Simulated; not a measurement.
# Ti6Rh10, PBE: a self-consistent calculation at fixed positions

Program: an electronic-structure code (development build), plane waves with its own PAW datasets. The cell matches entry 1523696 of the Crystallography Open Database, at 1.027 times its volume per atom.

## Input

Lengths are in Å, energies in eV and positions fractional. Keys for the starting density, mixing and convergence are left out.

```yaml
crystal:
  lattice:
    - [5.407844, 0.0, 0.0]
    - [0.0, 10.51301, 0.0]
    - [0.0, 0.0, 4.116418]
  atoms:
    - { symbol: Ti, position: [0.0, 0.0, 0.0] }
    - { symbol: Ti, position: [0.5, 0.5, 0.0] }
    - { symbol: Rh, position: [0.0, 0.5, 0.0] }
    - { symbol: Rh, position: [0.5, 0.0, 0.0] }
    - { symbol: Ti, position: [0.359, 0.132, 0.5] }
    - { symbol: Ti, position: [0.641, 0.868, 0.5] }
    - { symbol: Ti, position: [0.859, 0.368, 0.5] }
    - { symbol: Ti, position: [0.141, 0.632, 0.5] }
    - { symbol: Rh, position: [0.102, 0.228, 0.0] }
    - { symbol: Rh, position: [0.898, 0.772, 0.0] }
    - { symbol: Rh, position: [0.602, 0.272, 0.0] }
    - { symbol: Rh, position: [0.398, 0.728, 0.0] }
    - { symbol: Rh, position: [0.316, 0.39, 0.5] }
    - { symbol: Rh, position: [0.684, 0.61, 0.5] }
    - { symbol: Rh, position: [0.816, 0.11, 0.5] }
    - { symbol: Rh, position: [0.184, 0.89, 0.5] }
kpoints:
  mp_grid: { grid: [4, 2, 5], shift: [0.0, 0.0, 0.5] }
magnetization:
  spin_polarized: false
scf:
  occupations: { method: fermi_dirac }
  lower_state_search: "off"
hamiltonian:
  pseudopotentials: { kind: paw }
  xc: pbe
basis:
  ecutwfc: 420
```

## Result

- Free energy: -79038.9283 eV per cell, -4939.9330 eV per atom (its zero depends on the PAW datasets)
- Energy extrapolated to zero smearing: -79038.7916 eV per cell
- Valence electrons: 242
- k-points at the start of the run: 18
- Spin: not polarised

Electrons near each atom are the smooth valence density's integral over a sphere (radii in Å: Ti 1.40, Rh 1.40). The spheres may overlap, only waves up to 11 Å⁻¹ are summed, and the values aren't ionic charges.

| Atom | Electrons |
|---|---|
| Ti 1 | 11.36 |
| Ti 2 | 11.36 |
| Rh 3 | 16.41 |
| Rh 4 | 16.41 |
| Ti 5 | 11.12 |
| Ti 6 | 11.12 |
| Ti 7 | 11.12 |
| Ti 8 | 11.12 |
| Rh 9 | 16.37 |
| Rh 10 | 16.37 |
| Rh 11 | 16.37 |
| Rh 12 | 16.37 |
| Rh 13 | 16.44 |
| Rh 14 | 16.44 |
| Rh 15 | 16.44 |
| Rh 16 | 16.44 |

Long-wave Fourier components of the smooth valence density, as its integral over the cell times exp(-iG·r), in electrons:

| h k l | d, Å | Re | Im |
|---|---|---|---|
| 0 2 0 | 5.256 | 0.50 | 0.00 |
| 1 1 0 | 4.809 | -1.58 | 0.00 |
| 1 -1 0 | 4.809 | -1.58 | 0.00 |
| 0 0 1 | 4.116 | 8.46 | 0.00 |
| 1 2 0 | 3.769 | 10.7 | 0.00 |
| 1 -2 0 | 3.769 | -10.7 | 0.00 |
| 0 2 1 | 3.241 | -11.5 | 0.00 |
| 0 2 -1 | 3.241 | -11.5 | 0.00 |
| 1 1 1 | 3.127 | -3.05 | 0.00 |
| 1 1 -1 | 3.127 | -3.05 | 0.00 |
| 1 -1 1 | 3.127 | -3.05 | 0.00 |
| 1 -1 -1 | 3.127 | -3.05 | 0.00 |
| 1 3 0 | 2.941 | -14.2 | 0.00 |
| 1 -3 0 | 2.941 | -14.2 | 0.00 |

This state isn't known to be the ground state.
